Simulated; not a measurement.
# PbS, CAM-B3LYP: a self-consistent calculation at fixed positions

Program: an electronic-structure code (development build), plane waves with its own PAW datasets. The cell is a known structure type with other elements put in, at an estimated volume. It was generated, and needn't be a real material.

## Input

Lengths are in Å, energies in eV and positions fractional. Keys for the starting density, mixing and convergence are left out.

```yaml
crystal:
  lattice:
    - [0.0, 3.067903, 3.067903]
    - [3.067903, 0.0, 3.067903]
    - [3.067903, 3.067903, 0.0]
  atoms:
    - { symbol: Pb, position: [0.0, 0.0, 0.0] }
    - { symbol: S, position: [0.25, 0.25, 0.25] }
kpoints:
  mp_grid: { grid: [3, 3, 3], shift: [0, 0, 0] }
magnetization:
  spin_polarized: false
scf:
  occupations: { method: methfessel_paxton, width: 0.2732 }
hamiltonian:
  pseudopotentials: { kind: paw }
  xc: cam_b3lyp
basis:
  ecutwfc: 420
```

## Result

The hybrid ran on the mesh above. Its free energy and density were then corrected to a 5×5×5 mesh, by adding the change that a BLYP run showed between the two meshes.

- Free energy: -12847.4646 eV per cell, -6423.7323 eV per atom (its zero depends on the PAW datasets)
- Valence electrons: 20
- k-points at the start of the run: 4
- Spin: not polarised

Electrons near each atom are the smooth valence density's integral over a sphere (radii in Å: Pb 1.40, S 1.32). The spheres may overlap, only waves up to 11 Å⁻¹ are summed, and the values aren't ionic charges.

| Atom | Electrons |
|---|---|
| Pb 1 | 12.02 |
| S 2 | 5.46 |

Long-wave Fourier components of the smooth valence density, as its integral over the cell times exp(-iG·r), in electrons:

| h k l | d, Å | Re | Im |
|---|---|---|---|
| 0 0 1 | 3.542 | 8.66 | -3.50 |
| 0 1 0 | 3.542 | 8.66 | -3.50 |
| 1 0 0 | 3.542 | 8.66 | -3.50 |
| 1 1 1 | 3.542 | 8.66 | 3.50 |
| 0 1 1 | 3.068 | 4.90 | 0.00 |
| 1 0 1 | 3.068 | 4.90 | 0.00 |
| 1 1 0 | 3.068 | 4.90 | 0.00 |
| 0 1 -1 | 2.169 | 6.09 | 0.00 |
| 1 0 -1 | 2.169 | 6.09 | 0.00 |
| 1 1 2 | 2.169 | 6.09 | 0.00 |
| 1 2 1 | 2.169 | 6.09 | 0.00 |
| 1 -1 0 | 2.169 | 6.09 | 0.00 |
| 2 1 1 | 2.169 | 6.09 | 0.00 |
| 0 1 2 | 1.850 | 3.70 | 0.50 |

This state isn't known to be the ground state.
